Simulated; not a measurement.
# Ge4Pr4Pt4, PBE: a self-consistent calculation at fixed positions

Program: an electronic-structure code (development build), plane waves with its own PAW datasets. The cell is a known structure type with other elements put in, then strained and with its atoms displaced. It was generated, and needn't be a real material.

## Input

Lengths are in Å, energies in eV and positions fractional. Keys for the starting density, mixing and convergence are left out.

```yaml
crystal:
  lattice:
    - [7.097183, 0.007643, -0.009379]
    - [0.008209, 7.62238, -0.011704]
    - [-0.005816, -0.006758, 4.418156]
  atoms:
    - { symbol: Ge, position: [0.805872, 0.943308, 0.718512] }
    - { symbol: Ge, position: [0.157606, 0.089804, 0.240074] }
    - { symbol: Ge, position: [0.678847, 0.416889, 0.285296] }
    - { symbol: Ge, position: [0.292627, 0.585864, 0.780028] }
    - { symbol: Pr, position: [0.491614, 0.181316, 0.699504] }
    - { symbol: Pr, position: [0.512888, 0.822274, 0.244046] }
    - { symbol: Pr, position: [0.005582, 0.710577, 0.237615] }
    - { symbol: Pr, position: [0.019626, 0.269185, 0.750973] }
    - { symbol: Pt, position: [0.698375, 0.594232, 0.794297] }
    - { symbol: Pt, position: [0.283325, 0.397725, 0.234693] }
    - { symbol: Pt, position: [0.770341, 0.081504, 0.234259] }
    - { symbol: Pt, position: [0.219029, 0.932653, 0.755144] }
kpoints:
  mp_grid: { grid: [3, 3, 4], shift: [0.0, 0.5, 0.0] }
magnetization:
  spin_polarized: false
scf:
  occupations: { method: fermi_dirac }
  lower_state_search: "off"
hamiltonian:
  pseudopotentials: { kind: paw }
  xc: pbe
basis:
  ecutwfc: 420
```

## Result

- Free energy: -95019.4799 eV per cell, -7918.2900 eV per atom (its zero depends on the PAW datasets)
- Energy extrapolated to zero smearing: -95018.7858 eV per cell
- Valence electrons: 180
- k-points at the start of the run: 19
- Spin: not polarised

Electrons near each atom are the smooth valence density's integral over a sphere (radii in Å: Ge 1.40, Pr 1.40, Pt 1.40). The spheres may overlap, only waves up to 11 Å⁻¹ are summed, and the values aren't ionic charges.

| Atom | Electrons |
|---|---|
| Ge 1 | 13.31 |
| Ge 2 | 13.37 |
| Ge 3 | 13.06 |
| Ge 4 | 13.05 |
| Pr 5 | 10.58 |
| Pr 6 | 10.57 |
| Pr 7 | 10.47 |
| Pr 8 | 10.58 |
| Pt 9 | 16.98 |
| Pt 10 | 17.11 |
| Pt 11 | 17.27 |
| Pt 12 | 17.19 |

Long-wave Fourier components of the smooth valence density, as its integral over the cell times exp(-iG·r), in electrons:

| h k l | d, Å | Re | Im |
|---|---|---|---|
| 0 1 0 | 7.622 | 8.78 | -4.62 |
| 1 0 0 | 7.097 | -0.90 | -1.22 |
| 1 1 0 | 5.200 | 12.7 | 0.76 |
| 1 -1 0 | 5.189 | 19.4 | 4.26 |
| 0 0 1 | 4.418 | 3.56 | -0.85 |
| 0 1 -1 | 3.828 | 14.6 | 2.81 |
| 0 1 1 | 3.817 | -23.8 | 6.93 |
| 0 2 0 | 3.811 | 24.4 | -5.47 |
| 1 0 -1 | 3.755 | -1.78 | -2.94 |
| 1 0 1 | 3.746 | 5.08 | -4.18 |
| 2 0 0 | 3.549 | -45.5 | -12.5 |
| 1 1 -1 | 3.374 | -10.1 | -3.98 |
| 1 -1 1 | 3.364 | 7.39 | 2.55 |
| 1 -1 -1 | 3.364 | -2.58 | 4.39 |

This state isn't known to be the ground state.
